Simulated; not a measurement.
# K2O4Pr2, revPBE: a self-consistent calculation at fixed positions

Program: an electronic-structure code (development build), plane waves with its own PAW datasets. The cell is a slab in vacuum. It was generated, and needn't be a real material.

## Input

Lengths are in Å, energies in eV and positions fractional. Keys for the starting density, mixing and convergence are left out.

```yaml
crystal:
  lattice:
    - [6.872041, 0.0, 0.0]
    - [-1.018583, -3.448141, 0.0]
    - [0.0, 0.0, 18.991532]
  atoms:
    - { symbol: K, position: [0.995765, 0.060563, 0.020242] }
    - { symbol: K, position: [0.876088, 0.495737, 0.183383] }
    - { symbol: O, position: [0.660579, 0.376661, 0.056755] }
    - { symbol: O, position: [0.531331, 0.8134, 0.217843] }
    - { symbol: O, position: [0.205566, 0.1629, 0.14847] }
    - { symbol: O, position: [0.095981, 0.601395, 0.310935] }
    - { symbol: Pr, position: [0.430979, 0.776108, 0.104885], spin: 2.0 }
    - { symbol: Pr, position: [0.326866, 0.232102, 0.266376], spin: 2.0 }
kpoints:
  mp_grid: { grid: [3, 5, 1], shift: [0.0, 0.0, 0.0] }
magnetization:
  spin_polarized: true
scf:
  occupations: { method: fermi_dirac }
hamiltonian:
  pseudopotentials: { kind: paw }
  xc: revpbe
basis:
  ecutwfc: 420
```

## Result

- Free energy: -19247.4657 eV per cell, -2405.9332 eV per atom (its zero depends on the PAW datasets)
- Energy extrapolated to zero smearing: -19247.3438 eV per cell
- Valence electrons: 68
- k-points at the start of the run: 8
- Spin: collinear
- Total spin moment of the cell: about 4.0 μB

Electrons near each atom are the smooth valence density's integral over a sphere (radii in Å: K 1.40, O 0.95, Pr 1.40). The spheres may overlap, only waves up to 11 Å⁻¹ are summed, and the values aren't ionic charges. The spin moments are the program's own, from other spheres that don't overlap.

| Atom | Electrons | Spin moment, μB |
|---|---|---|
| K 1 | 7.84 | 0.02 |
| K 2 | 7.87 | 0.00 |
| O 3 | 5.52 | -0.06 |
| O 4 | 5.64 | -0.06 |
| O 5 | 5.62 | -0.05 |
| O 6 | 5.47 | -0.16 |
| Pr 7 | 10.49 | 1.86 |
| Pr 8 | 10.42 | 1.77 |

Long-wave Fourier components of the smooth valence density, as the integral over the cell of the density times exp(-iG·r), in electrons:

| h k l | d, Å | Re | Im |
|---|---|---|---|
| 0 0 1 | 18.991 | 29.1 | -47.9 |
| 0 0 2 | 9.496 | -13.0 | -25.0 |
| 1 0 0 | 6.590 | -3.62 | -10.9 |
| 0 0 3 | 6.330 | -1.78 | -0.17 |
| 1 0 1 | 6.226 | -14.0 | 8.00 |
| 1 0 -1 | 6.226 | 9.08 | -2.54 |
| 1 0 2 | 5.414 | 6.73 | 18.8 |
| 1 0 -2 | 5.414 | 2.23 | 2.74 |
| 0 0 4 | 4.748 | 5.88 | -8.36 |
| 1 0 3 | 4.566 | 13.3 | 0.46 |
| 1 0 -3 | 4.566 | 2.69 | -3.08 |
| 1 0 4 | 3.852 | -2.30 | 3.33 |
| 1 0 -4 | 3.852 | 7.41 | 0.27 |
| 0 0 5 | 3.798 | -2.66 | -6.88 |

This state isn't known to be the ground state. An open f shell has many self-consistent states, and a run often ends in a higher one.
